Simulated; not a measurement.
# Y2Sb2Ni2, PBE: a self-consistent calculation at fixed positions

Program: an electronic-structure code (development build), plane waves with its own PAW datasets. The cell is strained, with displaced atoms. It was generated, and needn't be a real material.

## Input

Lengths are in Å, energies in eV and positions fractional. Keys for the starting density, mixing and convergence are left out.

```yaml
crystal:
  lattice:
    - [-3.095844, 0.00569, 3.096036]
    - [3.097616, -0.003566, 3.097808]
    - [-0.009256, 6.189562, 0.002125]
  atoms:
    - { symbol: "Y", position: [0.005918, 0.03017, 0.517921] }
    - { symbol: "Y", position: [0.5164, 0.595768, 0.991224] }
    - { symbol: Sb, position: [0.005307, 0.974708, 0.985854] }
    - { symbol: Sb, position: [0.541614, 0.535953, 0.498393] }
    - { symbol: Ni, position: [0.990423, 0.53214, 0.201455] }
    - { symbol: Ni, position: [0.492373, 0.965732, 0.708708] }
kpoints:
  mp_grid: { grid: [4, 4, 3], shift: [0.5, 0.0, 0.5] }
magnetization:
  spin_polarized: false
scf:
  occupations: { method: fermi_dirac }
  lower_state_search: "off"
hamiltonian:
  pseudopotentials: { kind: paw }
  xc: pbe
basis:
  ecutwfc: 420
```

## Result

- Free energy: -32348.3175 eV per cell, -5391.3862 eV per atom (its zero depends on the PAW datasets)
- Energy extrapolated to zero smearing: -32348.3067 eV per cell
- Valence electrons: 88
- k-points at the start of the run: 24
- Spin: not polarised

Electrons near each atom are the smooth valence density's integral over a sphere (radii in Å: Y 1.40, Sb 1.40, Ni 1.38). The spheres may overlap, only waves up to 11 Å⁻¹ are summed, and the values aren't ionic charges.

| Atom | Electrons |
|---|---|
| Y 1 | 9.18 |
| Y 2 | 9.33 |
| Sb 3 | 13.47 |
| Sb 4 | 13.44 |
| Ni 5 | 17.98 |
| Ni 6 | 18.25 |

Long-wave Fourier components of the smooth valence density, as the integral over the cell of the density times exp(-iG·r), in electrons:

| h k l | d, Å | Re | Im |
|---|---|---|---|
| 0 0 1 | 6.189 | 0.73 | 2.73 |
| 0 1 0 | 4.381 | 1.27 | 13.8 |
| 1 0 0 | 4.378 | 0.39 | 3.27 |
| 1 0 1 | 3.579 | 17.2 | -28.5 |
| 0 1 -1 | 3.579 | 0.89 | -24.9 |
| 0 1 1 | 3.573 | -0.06 | 33.4 |
| 1 0 -1 | 3.570 | 14.0 | 25.3 |
| 1 1 0 | 3.097 | -0.49 | -9.57 |
| 1 -1 0 | 3.097 | 1.25 | 0.10 |
| 0 0 2 | 3.095 | 5.53 | -13.7 |
| 1 -1 1 | 2.773 | -6.65 | -0.33 |
| 1 1 1 | 2.770 | 4.52 | 5.85 |
| 1 1 -1 | 2.769 | -6.08 | 2.78 |
| 1 -1 -1 | 2.766 | 4.36 | -2.27 |

This state isn't known to be the ground state. Spin polarisation was switched off, and a magnetic state may lie much lower.
